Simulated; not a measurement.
# Dy3TaN, a composed functional: a self-consistent calculation at fixed positions

Program: an electronic-structure code (development build), plane waves with its own PAW datasets. The cell is a known structure type with other elements put in, at an estimated volume. It was generated, and needn't be a real material.

## Input

Lengths are in Å, energies in eV and positions fractional. Keys for the starting density, mixing and convergence are left out.

```yaml
crystal:
  lattice:
    - [4.721186, 0.0, 0.0]
    - [0.0, 4.721186, 0.0]
    - [0.0, 0.0, 4.721186]
  atoms:
    - { symbol: Dy, position: [0.5, 0.5, 0.0], spin: 5.0 }
    - { symbol: Dy, position: [0.0, 0.5, 0.5], spin: 5.0 }
    - { symbol: Dy, position: [0.5, 0.0, 0.5], spin: 5.0 }
    - { symbol: Ta, position: [0.0, 0.0, 0.0], spin: 0.0 }
    - { symbol: "N", position: [0.5, 0.5, 0.5], spin: 0.0 }
kpoints:
  mp_grid: { grid: [4, 4, 4], shift: [0, 0, 0] }
magnetization:
  spin_polarized: true
scf:
  occupations: { method: fermi_dirac, width: 0.0365 }
hamiltonian:
  pseudopotentials: { kind: paw }
  xc: { preset: r2scan0, exx: 0.178 }
basis:
  ecutwfc: 500
```

## Result

- Free energy: -42175.0164 eV per cell, -8435.0033 eV per atom (its zero depends on the PAW datasets)
- Energy extrapolated to zero smearing: -42175.0153 eV per cell
- Valence electrons: 78
- k-points at the start of the run: 10
- Spin: collinear
- Total spin moment of the cell: about 18.2 μB

Electrons near each atom are the smooth valence density's integral over a sphere (radii in Å: Dy 1.40, Ta 1.40, N 1.02). The spheres may overlap, only waves up to 11 Å⁻¹ are summed, and the values aren't ionic charges. The spin moments are the program's own, from other spheres that don't overlap.

| Atom | Electrons | Spin moment, μB |
|---|---|---|
| Dy 1 | 17.88 | 5.05 |
| Dy 2 | 17.88 | 5.05 |
| Dy 3 | 17.88 | 5.05 |
| Ta 4 | 10.95 | 1.58 |
| N 5 | 5.01 | -0.04 |

Long-wave Fourier components of the smooth valence density, as its integral over the cell times exp(-iG·r), in electrons:

| h k l | d, Å | Re | Im |
|---|---|---|---|
| 0 0 1 | 4.721 | -10.7 | 0.00 |
| 0 1 0 | 4.721 | -10.7 | 0.00 |
| 1 0 0 | 4.721 | -10.7 | 0.00 |
| 0 1 1 | 3.338 | -2.38 | 0.00 |
| 0 1 -1 | 3.338 | -2.40 | 0.00 |
| 1 0 1 | 3.338 | -2.40 | 0.00 |
| 1 0 -1 | 3.338 | -2.38 | 0.00 |
| 1 1 0 | 3.338 | -2.38 | 0.00 |
| 1 -1 0 | 3.338 | -2.40 | 0.00 |
| 1 1 1 | 2.726 | 37.1 | 0.00 |
| 1 1 -1 | 2.726 | 37.1 | 0.00 |
| 1 -1 1 | 2.726 | 37.1 | 0.00 |
| 1 -1 -1 | 2.726 | 37.1 | 0.00 |
| 0 0 2 | 2.361 | 38.2 | 0.00 |

This state isn't known to be the ground state. A hybrid can settle in a wrong state on a partly filled d or f shell, so these values are doubtful.
